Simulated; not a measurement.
# Sr2H2Br2, PBE: a self-consistent calculation at fixed positions

Program: an electronic-structure code (development build), plane waves with its own PAW datasets. The cell matches entry 9009182 of the Crystallography Open Database, at 1.030 times its volume per atom.

## Input

Lengths are in Å, energies in eV and positions fractional. Keys for the starting density, mixing and convergence are left out.

```yaml
crystal:
  lattice:
    - [4.295441, 0.0, 0.0]
    - [0.0, 4.295441, 0.0]
    - [0.0, 0.0, 7.361017]
  atoms:
    - { symbol: Sr, position: [0.0, 0.5, 0.155] }
    - { symbol: Sr, position: [0.5, 0.0, 0.845] }
    - { symbol: H, position: [0.0, 0.0, 0.0] }
    - { symbol: H, position: [0.5, 0.5, 0.0] }
    - { symbol: Br, position: [0.0, 0.5, 0.68] }
    - { symbol: Br, position: [0.5, 0.0, 0.32] }
kpoints:
  mp_grid: { grid: [4, 4, 3], shift: [0.5, 0.5, 0.0] }
magnetization:
  spin_polarized: false
scf:
  occupations: { method: fermi_dirac }
  lower_state_search: "off"
hamiltonian:
  pseudopotentials: { kind: paw }
  xc: pbe
basis:
  ecutwfc: 420
```

## Result

- Free energy: -12694.7494 eV per cell, -2115.7916 eV per atom (its zero depends on the PAW datasets)
- Energy extrapolated to zero smearing: -12694.7494 eV per cell
- Valence electrons: 36
- k-points at the start of the run: 6
- Spin: not polarised

Electrons near each atom are the smooth valence density's integral over a sphere (radii in Å: Sr 1.40, H 0.66, Br 1.40). The spheres may overlap, only waves up to 11 Å⁻¹ are summed, and the values aren't ionic charges.

| Atom | Electrons |
|---|---|
| Sr 1 | 8.01 |
| Sr 2 | 8.01 |
| H 3 | 0.68 |
| H 4 | 0.68 |
| Br 5 | 6.10 |
| Br 6 | 6.10 |

Long-wave Fourier components of the smooth valence density, as its integral over the cell times exp(-iG·r), in electrons:

| h k l | d, Å | Re | Im |
|---|---|---|---|
| 0 0 1 | 7.361 | 6.32 | 0.00 |
| 0 1 1 | 3.710 | 0.00 | 2.22 |
| 0 1 -1 | 3.710 | 0.00 | -2.22 |
| 1 0 1 | 3.710 | 0.00 | -2.22 |
| 1 0 -1 | 3.710 | 0.00 | 2.22 |
| 0 0 2 | 3.680 | -7.32 | 0.00 |
| 1 1 0 | 3.037 | -13.6 | 0.00 |
| 1 -1 0 | 3.037 | -13.6 | 0.00 |
| 1 1 1 | 2.808 | -1.12 | 0.00 |
| 1 1 -1 | 2.808 | -1.12 | 0.00 |
| 1 -1 1 | 2.808 | -1.12 | 0.00 |
| 1 -1 -1 | 2.808 | -1.12 | 0.00 |
| 0 1 2 | 2.795 | 0.00 | 11.8 |
| 0 1 -2 | 2.795 | 0.00 | -11.8 |

This state isn't known to be the ground state.
